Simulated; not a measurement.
# Ag4Yb2, PBE: a self-consistent calculation at fixed positions

Program: an electronic-structure code (development build), plane waves with its own PAW datasets. The cell is a known structure type with other elements put in, then strained and with its atoms displaced. It was generated, and needn't be a real material.

## Input

Lengths are in Å, energies in eV and positions fractional. Keys for the starting density, mixing and convergence are left out.

```yaml
crystal:
  lattice:
    - [-2.312732, 3.71757, 3.958588]
    - [4.600766, -0.007616, -0.007235]
    - [2.300488, 3.707808, -3.956584]
  atoms:
    - { symbol: Ag, position: [0.18157, 0.154468, 0.863633] }
    - { symbol: Ag, position: [0.610176, 0.171564, 0.300634] }
    - { symbol: Ag, position: [0.768426, 0.824, 0.112162] }
    - { symbol: Ag, position: [0.3992, 0.853729, 0.735585] }
    - { symbol: Yb, position: [0.788459, 0.51495, 0.69797] }
    - { symbol: Yb, position: [0.220978, 0.45804, 0.285277] }
kpoints:
  mp_grid: { grid: [4, 5, 4], shift: [0.0, 0.5, 0.5] }
magnetization:
  spin_polarized: false
scf:
  occupations: { method: fermi_dirac }
  lower_state_search: "off"
hamiltonian:
  pseudopotentials: { kind: paw }
  xc: pbe
basis:
  ecutwfc: 420
```

## Result

- Free energy: -57953.7910 eV per cell, -9658.9652 eV per atom (its zero depends on the PAW datasets)
- Energy extrapolated to zero smearing: -57953.6800 eV per cell
- Valence electrons: 124
- k-points at the start of the run: 40
- Spin: not polarised

Electrons near each atom are the smooth valence density's integral over a sphere (radii in Å: Ag 1.40, Yb 1.40). The spheres may overlap, only waves up to 11 Å⁻¹ are summed, and the values aren't ionic charges.

| Atom | Electrons |
|---|---|
| Ag 1 | 18.16 |
| Ag 2 | 18.17 |
| Ag 3 | 18.20 |
| Ag 4 | 18.20 |
| Yb 5 | 21.98 |
| Yb 6 | 21.97 |

Long-wave Fourier components of the smooth valence density, as its integral over the cell times exp(-iG·r), in electrons:

| h k l | d, Å | Re | Im |
|---|---|---|---|
| 1 0 0 | 5.415 | -8.57 | 1.92 |
| 0 0 1 | 5.412 | 5.55 | 1.97 |
| 1 -1 -1 | 3.982 | -5.23 | 8.71 |
| 0 1 0 | 3.971 | -5.76 | -3.42 |
| 1 0 -1 | 3.954 | 5.65 | -5.03 |
| 1 -1 0 | 3.917 | -0.65 | 1.29 |
| 0 1 1 | 3.905 | 4.77 | 9.90 |
| 1 0 1 | 3.713 | 9.61 | 1.82 |
| 2 -1 -1 | 2.787 | -28.7 | 0.62 |
| 1 -1 -2 | 2.782 | 27.7 | 1.41 |
| 0 1 -1 | 2.779 | 24.8 | 1.06 |
| 1 1 0 | 2.775 | -25.8 | -4.55 |
| 2 -1 0 | 2.720 | 52.1 | -3.77 |
| 1 -1 1 | 2.716 | 46.8 | 1.67 |

This state isn't known to be the ground state.
